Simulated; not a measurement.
# BNCSF2H2, PBE: a self-consistent calculation at fixed positions

Program: an electronic-structure code (development build), plane waves with its own PAW datasets. The system is an isolated atom, molecule or cluster in a periodic box.

## Input

Lengths are in Å, energies in eV and positions fractional. Keys for the starting density, mixing and convergence are left out.

```yaml
crystal:
  lattice:
    - [10.454961, 0.0, 0.0]
    - [0.0, 11.951653, 0.0]
    - [0.0, 0.0, 11.881076]
  atoms:
    - { symbol: B, position: [0.447632821, 0.534104413, 0.539334248] }
    - { symbol: "N", position: [0.402426176, 0.534267261, 0.40644] }
    - { symbol: C, position: [0.539487209, 0.426660336, 0.578112265] }
    - { symbol: S, position: [0.399545678, 0.650488998, 0.351587212] }
    - { symbol: F, position: [0.407985256, 0.610283438, 0.614413275] }
    - { symbol: F, position: [0.450089501, 0.349511002, 0.621605997] }
    - { symbol: H, position: [0.595489519, 0.460422367, 0.648412788] }
    - { symbol: H, position: [0.600454322, 0.408081626, 0.514545954] }
kpoints:
  mp_grid: { grid: [1, 1, 1], shift: [0.0, 0.0, 0.0] }
magnetization:
  spin_polarized: false
scf:
  occupations: { method: fermi_dirac, width: 0.0232 }
  lower_state_search: "off"
hamiltonian:
  pseudopotentials: { kind: paw }
  xc: pbe
basis:
  ecutwfc: 420
```

## Result

- Free energy: -3338.7771 eV per cell, -417.3471 eV per atom (its zero depends on the PAW datasets)
- Energy extrapolated to zero smearing: -3338.7630 eV per cell
- Valence electrons: 34
- k-points at the start of the run: 1
- Spin: not polarised

Electrons near each atom are the smooth valence density's integral over a sphere (radii in Å: B 1.15, N 1.02, C 1.06, S 1.32, F 0.96, H 0.66). The spheres may overlap, only waves up to 11 Å⁻¹ are summed, and the values aren't ionic charges.

| Atom | Electrons |
|---|---|
| B 1 | 4.06 |
| N 2 | 5.05 |
| C 3 | 4.72 |
| S 4 | 5.82 |
| F 5 | 6.80 |
| F 6 | 6.77 |
| H 7 | 0.88 |
| H 8 | 0.98 |

Long-wave Fourier components of the smooth valence density, as its integral over the cell times exp(-iG·r), in electrons:

| h k l | d, Å | Re | Im |
|---|---|---|---|
| 0 1 0 | 11.952 | -25.3 | 2.50 |
| 0 0 1 | 11.881 | -25.2 | 5.41 |
| 1 0 0 | 10.455 | -28.6 | -11.0 |
| 0 1 1 | 8.426 | 25.0 | -5.11 |
| 0 1 -1 | 8.426 | 13.3 | 2.88 |
| 1 1 0 | 7.869 | 26.0 | 6.71 |
| 1 -1 0 | 7.869 | 16.5 | 8.66 |
| 1 0 1 | 7.849 | 20.5 | 2.04 |
| 1 0 -1 | 7.849 | 22.1 | 13.2 |
| 1 1 1 | 6.561 | -23.7 | -2.75 |
| 1 1 -1 | 6.561 | -15.2 | -7.84 |
| 1 -1 1 | 6.561 | -7.08 | -0.17 |
| 1 -1 -1 | 6.561 | -18.8 | -11.2 |
| 0 2 0 | 5.976 | 6.94 | -3.56 |

This state isn't known to be the ground state.
